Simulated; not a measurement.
# Cu2Pb2Te2, PBE0: a self-consistent calculation at fixed positions

Program: an electronic-structure code (development build), plane waves with its own PAW datasets. The cell is a known structure type with other elements put in, at an estimated volume. It was generated, and needn't be a real material.

## Input

Lengths are in Å, energies in eV and positions fractional. Keys for the starting density, mixing and convergence are left out.

```yaml
crystal:
  lattice:
    - [2.14666, 3.718121, 0.0]
    - [-2.14666, 3.718121, 0.0]
    - [0.0, 0.0, 9.578146]
  atoms:
    - { symbol: Cu, position: [0.3333, 0.3334, 0.75] }
    - { symbol: Cu, position: [0.6666, 0.6667, 0.25] }
    - { symbol: Pb, position: [0.0, 0.0, 0.0] }
    - { symbol: Pb, position: [0.0, 0.0, 0.5] }
    - { symbol: Te, position: [0.3333, 0.3334, 0.25] }
    - { symbol: Te, position: [0.6666, 0.6667, 0.75] }
kpoints:
  mp_grid: { grid: [3, 3, 1], shift: [0, 0, 0] }
magnetization:
  spin_polarized: false
scf:
  occupations: { method: fermi_dirac }
hamiltonian:
  pseudopotentials: { kind: paw }
  xc: pbe0
basis:
  ecutwfc: 420
```

## Result

The hybrid ran on the mesh above. Its free energy and density were then corrected to a 5×5×2 mesh, by adding the change that a PBE run showed between the two meshes.

- Free energy: -51029.4385 eV per cell, -8504.9064 eV per atom (its zero depends on the PAW datasets)
- Valence electrons: 98
- k-points at the start of the run: 4
- Spin: not polarised

Electrons near each atom are the smooth valence density's integral over a sphere (radii in Å: Cu 1.40, Pb 1.40, Te 1.40). The spheres may overlap, only waves up to 11 Å⁻¹ are summed, and the values aren't ionic charges.

| Atom | Electrons |
|---|---|
| Cu 1 | 18.69 |
| Cu 2 | 18.69 |
| Pb 3 | 11.79 |
| Pb 4 | 11.79 |
| Te 5 | 14.28 |
| Te 6 | 14.28 |

Long-wave Fourier components of the smooth valence density, as its integral over the cell times exp(-iG·r), in electrons:

| h k l | d, Å | Re | Im |
|---|---|---|---|
| 0 0 2 | 4.789 | -38.1 | 0.00 |
| 0 1 0 | 3.718 | -9.02 | 0.01 |
| 1 0 0 | 3.718 | -9.02 | -0.01 |
| 1 1 0 | 3.718 | -8.98 | 0.00 |
| 0 1 1 | 3.466 | 8.62 | 0.00 |
| 0 1 -1 | 3.466 | -8.62 | 0.00 |
| 1 0 1 | 3.466 | 8.62 | 0.00 |
| 1 0 -1 | 3.466 | -8.62 | 0.00 |
| 1 1 1 | 3.466 | -8.60 | 0.00 |
| 1 1 -1 | 3.466 | 8.60 | 0.00 |
| 0 1 2 | 2.937 | 38.2 | -0.01 |
| 0 1 -2 | 2.937 | 38.2 | -0.01 |
| 1 0 2 | 2.937 | 38.2 | 0.01 |
| 1 0 -2 | 2.937 | 38.2 | 0.01 |

This state isn't known to be the ground state.
